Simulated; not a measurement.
# O6Ba2MoMn, PBE0: a self-consistent calculation at fixed positions

Program: an electronic-structure code (development build), plane waves with its own PAW datasets. The cell matches entry 7222334 of the Crystallography Open Database, at 1.000 times its volume per atom.

## Input

Lengths are in Å, energies in eV and positions fractional. Keys for the starting density, mixing and convergence are left out.

```yaml
crystal:
  lattice:
    - [0.0, 4.091253, 4.091253]
    - [4.091253, 0.0, 4.091253]
    - [4.091253, 4.091253, 0.0]
  atoms:
    - { symbol: O, position: [0.736, 0.264, 0.264] }
    - { symbol: O, position: [0.264, 0.736, 0.264] }
    - { symbol: O, position: [0.264, 0.736, 0.736] }
    - { symbol: O, position: [0.736, 0.264, 0.736] }
    - { symbol: O, position: [0.264, 0.264, 0.736] }
    - { symbol: O, position: [0.736, 0.736, 0.264] }
    - { symbol: Ba, position: [0.25, 0.25, 0.25] }
    - { symbol: Ba, position: [0.75, 0.75, 0.75] }
    - { symbol: Mo, position: [0.5, 0.5, 0.5] }
    - { symbol: Mn, position: [0.0, 0.0, 0.0] }
kpoints:
  mp_grid: { grid: [2, 2, 2], shift: [0, 0, 0] }
magnetization:
  spin_polarized: false
scf:
  occupations: { method: fermi_dirac }
hamiltonian:
  pseudopotentials: { kind: paw }
  xc: pbe0
basis:
  ecutwfc: 420
```

## Result

The hybrid ran on the mesh above. Its free energy and density were then corrected to a 4×4×4 mesh, by adding the change that a PBE run showed between the two meshes.

- Free energy: -24171.6223 eV per cell, -2417.1622 eV per atom (its zero depends on the PAW datasets)
- Valence electrons: 85
- k-points at the start of the run: 3
- Spin: not polarised

Electrons near each atom are the smooth valence density's integral over a sphere (radii in Å: O 0.95, Ba 1.40, Mo 1.40, Mn 1.40). The spheres may overlap, only waves up to 11 Å⁻¹ are summed, and the values aren't ionic charges.

| Atom | Electrons |
|---|---|
| O 1 | 5.73 |
| O 2 | 5.73 |
| O 3 | 5.73 |
| O 4 | 5.73 |
| O 5 | 5.73 |
| O 6 | 5.73 |
| Ba 7 | 7.37 |
| Ba 8 | 7.37 |
| Mo 9 | 13.60 |
| Mn 10 | 14.31 |

Long-wave Fourier components of the smooth valence density, as its integral over the cell times exp(-iG·r), in electrons:

| h k l | d, Å | Re | Im |
|---|---|---|---|
| 0 0 1 | 4.724 | -0.68 | 0.00 |
| 0 1 0 | 4.724 | -0.68 | 0.00 |
| 1 0 0 | 4.724 | -0.68 | 0.00 |
| 1 1 1 | 4.724 | -0.68 | 0.00 |
| 0 1 1 | 4.091 | 21.4 | 0.00 |
| 1 0 1 | 4.091 | 21.4 | 0.00 |
| 1 1 0 | 4.091 | 21.4 | 0.00 |
| 0 1 -1 | 2.893 | 15.0 | 0.00 |
| 1 0 -1 | 2.893 | 15.0 | 0.00 |
| 1 1 2 | 2.893 | 15.0 | 0.00 |
| 1 2 1 | 2.893 | 15.0 | 0.00 |
| 1 -1 0 | 2.893 | 15.0 | 0.00 |
| 2 1 1 | 2.893 | 15.0 | 0.00 |
| 0 1 2 | 2.467 | 3.82 | 0.00 |

This state isn't known to be the ground state.
